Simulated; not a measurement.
# Ba2Zn2P8, a composed functional: a self-consistent calculation at fixed positions

Program: an electronic-structure code (development build), plane waves with its own PAW datasets. The cell is a known structure type with other elements put in, at an estimated volume. It was generated, and needn't be a real material.

## Input

Lengths are in Å, energies in eV and positions fractional. Keys for the starting density, mixing and convergence are left out.

```yaml
crystal:
  lattice:
    - [4.514842, 0.0, 0.0]
    - [2.257421, -7.82652, 0.0]
    - [0.0, 0.0, -6.286995]
  atoms:
    - { symbol: Ba, position: [0.85245, 0.2951, 0.5383] }
    - { symbol: Ba, position: [0.14755, 0.7049, 0.0383] }
    - { symbol: Zn, position: [0.41302, 0.17396, 0.0] }
    - { symbol: Zn, position: [0.58698, 0.82604, 0.5] }
    - { symbol: P, position: [0.3012, 0.3976, 0.801] }
    - { symbol: P, position: [0.6988, 0.6024, 0.301] }
    - { symbol: P, position: [0.3345, 0.331, 0.27] }
    - { symbol: P, position: [0.6655, 0.669, 0.77] }
    - { symbol: P, position: [0.4702, 0.0596, 0.675] }
    - { symbol: P, position: [0.5298, 0.9404, 0.175] }
    - { symbol: P, position: [0.9208, 0.1584, 0.991] }
    - { symbol: P, position: [0.0792, 0.8416, 0.491] }
kpoints:
  mp_grid: { grid: [4, 3, 3], shift: [0.5, 0.5, 0.5] }
magnetization:
  spin_polarized: false
scf:
  occupations: { method: fermi_dirac }
  lower_state_search: "off"
hamiltonian:
  pseudopotentials: { kind: paw }
  xc: { exchange: { b88: 0.27, slater: 0.73 }, correlation: pbe }
basis:
  ecutwfc: 420
```

## Result

- Free energy: -23841.7434 eV per cell, -1986.8119 eV per atom (its zero depends on the PAW datasets)
- Energy extrapolated to zero smearing: -23841.6392 eV per cell
- Valence electrons: 84
- k-points at the start of the run: 12
- Spin: not polarised

Electrons near each atom are the smooth valence density's integral over a sphere (radii in Å: Ba 1.40, Zn 1.40, P 1.39). The spheres may overlap, only waves up to 11 Å⁻¹ are summed, and the values aren't ionic charges.

| Atom | Electrons |
|---|---|
| Ba 1 | 7.62 |
| Ba 2 | 7.62 |
| Zn 3 | 12.70 |
| Zn 4 | 12.70 |
| P 5 | 4.48 |
| P 6 | 4.48 |
| P 7 | 4.47 |
| P 8 | 4.47 |
| P 9 | 4.58 |
| P 10 | 4.58 |
| P 11 | 4.33 |
| P 12 | 4.33 |

Long-wave Fourier components of the smooth valence density, as its integral over the cell times exp(-iG·r), in electrons:

| h k l | d, Å | Re | Im |
|---|---|---|---|
| 0 1 0 | 7.827 | 7.22 | 0.00 |
| 0 1 1 | 4.901 | 3.50 | -11.2 |
| 0 1 -1 | 4.901 | -3.50 | -11.2 |
| 1 0 0 | 4.338 | -15.6 | 0.00 |
| 1 1 0 | 4.338 | -15.6 | 0.00 |
| 0 2 0 | 3.913 | -19.2 | 0.00 |
| 1 0 1 | 3.571 | -0.86 | -14.8 |
| 1 0 -1 | 3.571 | 0.86 | -14.8 |
| 1 1 1 | 3.571 | 0.86 | 14.8 |
| 1 1 -1 | 3.571 | -0.86 | 14.8 |
| 1 2 0 | 3.414 | -2.08 | 0.00 |
| 1 -1 0 | 3.414 | -2.08 | 0.00 |
| 0 2 1 | 3.322 | 1.46 | -20.3 |
| 0 2 -1 | 3.322 | -1.46 | -20.3 |

This state isn't known to be the ground state.
